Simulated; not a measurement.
# YRu2Si2, r2SCAN: a self-consistent calculation at fixed positions

Program: an electronic-structure code (development build), plane waves with its own PAW datasets. The cell is strained, with displaced atoms. It was generated, and needn't be a real material.

## Input

Lengths are in Å, energies in eV and positions fractional. Keys for the starting density, mixing and convergence are left out.

```yaml
crystal:
  lattice:
    - [0.004824, 4.21639, 0.007539]
    - [4.203469, 0.004824, 0.005819]
    - [2.09747, 2.101956, -4.79747]
  atoms:
    - { symbol: "Y", position: [0.02017, 0.012182, 0.996759] }
    - { symbol: Ru, position: [0.75384, 0.253687, 0.482789] }
    - { symbol: Ru, position: [0.264281, 0.739415, 0.495604] }
    - { symbol: Si, position: [0.364767, 0.3734, 0.25107] }
    - { symbol: Si, position: [0.607262, 0.637879, 0.730533] }
kpoints:
  mp_grid: { grid: [5, 5, 4], shift: [0.0, 0.5, 0.0] }
magnetization:
  spin_polarized: false
scf:
  occupations: { method: gaussian, width: 0.0813 }
  lower_state_search: "off"
hamiltonian:
  pseudopotentials: { kind: paw }
  xc: r2scan
basis:
  ecutwfc: 500
```

## Result

- Free energy: -16923.8272 eV per cell, -3384.7654 eV per atom (its zero depends on the PAW datasets)
- Energy extrapolated to zero smearing: -16923.8220 eV per cell
- Valence electrons: 51
- k-points at the start of the run: 51
- Spin: not polarised

Electrons near each atom are the smooth valence density's integral over a sphere (radii in Å: Y 1.40, Ru 1.40, Si 1.40). The spheres may overlap, only waves up to 11 Å⁻¹ are summed, and the values aren't ionic charges.

| Atom | Electrons |
|---|---|
| Y 1 | 8.78 |
| Ru 2 | 15.44 |
| Ru 3 | 15.47 |
| Si 4 | 3.92 |
| Si 5 | 3.95 |

Long-wave Fourier components of the smooth valence density, as its integral over the cell times exp(-iG·r), in electrons:

| h k l | d, Å | Re | Im |
|---|---|---|---|
| 0 0 1 | 4.804 | -18.6 | -1.64 |
| 1 0 0 | 3.866 | 3.17 | -1.06 |
| 1 0 1 | 3.856 | 6.01 | -1.05 |
| 0 1 0 | 3.855 | 3.08 | -0.45 |
| 0 1 1 | 3.847 | 4.17 | -0.44 |
| 1 1 1 | 2.980 | -12.1 | -1.33 |
| 1 -1 0 | 2.973 | -11.9 | 1.56 |
| 1 0 -1 | 2.555 | 4.97 | -0.57 |
| 0 1 -1 | 2.551 | 6.54 | -0.56 |
| 1 0 2 | 2.546 | 3.29 | -0.30 |
| 0 1 2 | 2.544 | 5.69 | 0.02 |
| 1 1 0 | 2.538 | 20.3 | -1.43 |
| 1 -1 -1 | 2.529 | 20.1 | -2.68 |
| 1 -1 1 | 2.528 | 20.0 | -0.36 |

This state isn't known to be the ground state.
